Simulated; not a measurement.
# Sn2As, r2SCAN: a self-consistent calculation at fixed positions

Program: an electronic-structure code (development build), plane waves with its own PAW datasets. The cell is a known structure type with other elements put in, at an estimated volume. It was generated, and needn't be a real material.

## Input

Lengths are in Å, energies in eV and positions fractional. Keys for the starting density, mixing and convergence are left out.

```yaml
crystal:
  lattice:
    - [0.0, 3.707417, 0.0]
    - [3.707417, 0.0, 0.0]
    - [1.853709, 1.853709, -4.57397]
  atoms:
    - { symbol: Sn, position: [0.3333, 0.3333, 0.3334] }
    - { symbol: Sn, position: [0.6667, 0.6667, 0.6666] }
    - { symbol: As, position: [0.0, 0.0, 0.0] }
kpoints:
  mp_grid: { grid: [5, 5, 4], shift: [0.5, 0.5, 0.5] }
magnetization:
  spin_polarized: false
scf:
  occupations: { method: fermi_dirac, width: 0.024 }
  lower_state_search: "off"
hamiltonian:
  pseudopotentials: { kind: paw }
  xc: r2scan
basis:
  ecutwfc: 500
```

## Result

- Free energy: -16940.5703 eV per cell, -5646.8568 eV per atom (its zero depends on the PAW datasets)
- Energy extrapolated to zero smearing: -16940.5695 eV per cell
- Valence electrons: 43
- k-points at the start of the run: 30
- Spin: not polarised

Electrons near each atom are the smooth valence density's integral over a sphere (radii in Å: Sn 1.40, As 1.40). The spheres may overlap, only waves up to 11 Å⁻¹ are summed, and the values aren't ionic charges.

| Atom | Electrons |
|---|---|
| Sn 1 | 12.28 |
| Sn 2 | 12.28 |
| As 3 | 13.98 |

Long-wave Fourier components of the smooth valence density, as its integral over the cell times exp(-iG·r), in electrons:

| h k l | d, Å | Re | Im |
|---|---|---|---|
| 0 0 1 | 4.574 | 1.63 | 0.00 |
| 0 1 0 | 3.436 | 1.86 | 0.00 |
| 0 1 1 | 3.436 | 1.87 | 0.00 |
| 1 0 0 | 3.436 | 1.86 | 0.00 |
| 1 0 1 | 3.436 | 1.87 | 0.00 |
| 1 1 1 | 2.622 | 23.4 | 0.00 |
| 1 -1 0 | 2.622 | 23.4 | 0.00 |
| 0 1 2 | 2.355 | 21.1 | 0.00 |
| 0 1 -1 | 2.355 | 21.1 | 0.00 |
| 1 0 2 | 2.355 | 21.1 | 0.00 |
| 1 0 -1 | 2.355 | 21.1 | 0.00 |
| 0 0 2 | 2.287 | 1.97 | 0.00 |
| 1 1 0 | 2.275 | 1.90 | 0.00 |
| 1 -1 1 | 2.275 | 1.91 | 0.00 |

This state isn't known to be the ground state.
